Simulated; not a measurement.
# Ru2Zn6, PBEsol: a self-consistent calculation at fixed positions

Program: an electronic-structure code (development build), plane waves with its own PAW datasets. The cell is strained, with displaced atoms. It was generated, and needn't be a real material.

## Input

Lengths are in Å, energies in eV and positions fractional. Keys for the starting density, mixing and convergence are left out.

```yaml
crystal:
  lattice:
    - [-0.000968, 3.848851, -0.005164]
    - [3.861174, -0.000968, -0.003562]
    - [1.937452, 1.934595, -7.947094]
  atoms:
    - { symbol: Ru, position: [0.131676, 0.119261, 0.770996] }
    - { symbol: Ru, position: [0.934214, 0.937265, 0.234185] }
    - { symbol: Zn, position: [0.50809, 0.948406, 0.016026] }
    - { symbol: Zn, position: [0.028974, 0.523243, 0.999662] }
    - { symbol: Zn, position: [0.856746, 0.2441, 0.473638] }
    - { symbol: Zn, position: [0.282465, 0.736946, 0.48375] }
    - { symbol: Zn, position: [0.655284, 0.671727, 0.762568] }
    - { symbol: Zn, position: [0.378656, 0.389287, 0.283491] }
kpoints:
  mp_grid: { grid: [5, 5, 3], shift: [0.5, 0.5, 0.0] }
magnetization:
  spin_polarized: false
scf:
  occupations: { method: fermi_dirac }
  lower_state_search: "off"
hamiltonian:
  pseudopotentials: { kind: paw }
  xc: pbesol
basis:
  ecutwfc: 420
```

## Result

- Free energy: -31317.9470 eV per cell, -3914.7434 eV per atom (its zero depends on the PAW datasets)
- Energy extrapolated to zero smearing: -31317.8904 eV per cell
- Valence electrons: 104
- k-points at the start of the run: 38
- Spin: not polarised

Electrons near each atom are the smooth valence density's integral over a sphere (radii in Å: Ru 1.40, Zn 1.40). The spheres may overlap, only waves up to 11 Å⁻¹ are summed, and the values aren't ionic charges.

| Atom | Electrons |
|---|---|
| Ru 1 | 14.99 |
| Ru 2 | 15.13 |
| Zn 3 | 11.53 |
| Zn 4 | 11.54 |
| Zn 5 | 11.53 |
| Zn 6 | 11.40 |
| Zn 7 | 11.37 |
| Zn 8 | 11.64 |

Long-wave Fourier components of the smooth valence density, as the integral over the cell of the density times exp(-iG·r), in electrons:

| h k l | d, Å | Re | Im |
|---|---|---|---|
| 0 0 1 | 7.943 | 2.09 | -3.96 |
| 0 0 2 | 3.971 | -3.91 | 9.42 |
| 0 1 1 | 3.753 | 1.03 | 5.13 |
| 0 1 0 | 3.750 | 6.63 | 3.18 |
| 1 0 1 | 3.743 | -1.70 | 0.78 |
| 1 0 0 | 3.738 | 10.1 | -5.63 |
| 0 1 2 | 3.123 | -1.84 | -0.40 |
| 1 0 2 | 3.117 | 1.96 | -1.65 |
| 0 1 -1 | 3.117 | 5.65 | 5.52 |
| 1 0 -1 | 3.109 | 0.46 | 2.82 |
| 1 -1 0 | 2.727 | 4.27 | 11.5 |
| 1 1 1 | 2.725 | -0.66 | -8.45 |
| 0 0 3 | 2.648 | -2.05 | -9.40 |
| 1 1 2 | 2.580 | -1.56 | 0.77 |

This state isn't known to be the ground state.
